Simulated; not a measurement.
# RuAs, PBE +U: a self-consistent calculation at fixed positions

Program: an electronic-structure code (development build), plane waves with its own PAW datasets. The cell is a known structure type with other elements put in, at an estimated volume. It was generated, and needn't be a real material.

## Input

Lengths are in Å, energies in eV and positions fractional. Keys for the starting density, mixing and convergence are left out.

```yaml
crystal:
  lattice:
    - [0.0, 2.81392853, 2.81392853]
    - [2.81392853, 0.0, 2.81392853]
    - [2.81392853, 2.81392853, 0.0]
  atoms:
    - { symbol: Ru, position: [0.0, 0.0, 0.0], spin: -0.23 }
    - { symbol: As, position: [0.25, 0.25, 0.25] }
kpoints:
  mp_grid: { grid: [6, 6, 6], shift: [0.0, 0.0, 0.0] }
magnetization:
  spin_polarized: true
scf:
  occupations: { method: gaussian, width: 0.0949 }
hamiltonian:
  pseudopotentials: { kind: paw }
  xc: pbe
  hubbard:
    projectors: all-electron-ortho-atomic
    sites: [{ species: Ru, l: d, u_eff: 3.81 }]
basis:
  ecutwfc: 420
```

## Result

- Free energy: -10731.0845 eV per cell, -5365.5423 eV per atom (its zero depends on the PAW datasets)
- Energy extrapolated to zero smearing: -10731.0820 eV per cell
- Valence electrons: 31
- k-points at the start of the run: 16
- Spin: collinear
- Total spin moment of the cell: about -0.1 μB

Electrons near each atom are the smooth valence density's integral over a sphere (radii in Å: Ru 1.40, As 1.40). The spheres may overlap, only waves up to 11 Å⁻¹ are summed, and the values aren't ionic charges. The spin moments are the program's own, from other spheres that don't overlap.

| Atom | Electrons | Spin moment, μB |
|---|---|---|
| Ru 1 | 15.23 | -0.11 |
| As 2 | 14.25 | 0.02 |

Eigenvalues of the Hubbard occupation matrices (spin up; spin down):

- Ru 1 4d: 0.63 0.63 0.63 0.91 0.91; 0.68 0.68 0.68 0.91 0.91

Long-wave Fourier components of the smooth valence density, as its integral over the cell times exp(-iG·r), in electrons:

| h k l | d, Å | Re | Im |
|---|---|---|---|
| 0 0 1 | 3.249 | 10.4 | -10.5 |
| 0 1 0 | 3.249 | 10.4 | -10.5 |
| 1 0 0 | 3.249 | 10.4 | -10.5 |
| 1 1 1 | 3.249 | 10.4 | 10.5 |
| 0 1 1 | 2.814 | -0.43 | 0.00 |
| 1 0 1 | 2.814 | -0.43 | 0.00 |
| 1 1 0 | 2.814 | -0.43 | 0.00 |
| 1 2 1 | 1.990 | 12.9 | 0.00 |
| 2 1 1 | 1.990 | 12.9 | 0.00 |
| 0 1 -1 | 1.990 | 12.9 | 0.00 |
| 1 0 -1 | 1.990 | 12.9 | 0.00 |
| 1 1 2 | 1.990 | 12.9 | 0.00 |
| 1 -1 0 | 1.990 | 12.9 | 0.00 |
| 1 1 -1 | 1.697 | 4.21 | -5.89 |

This state isn't known to be the ground state.
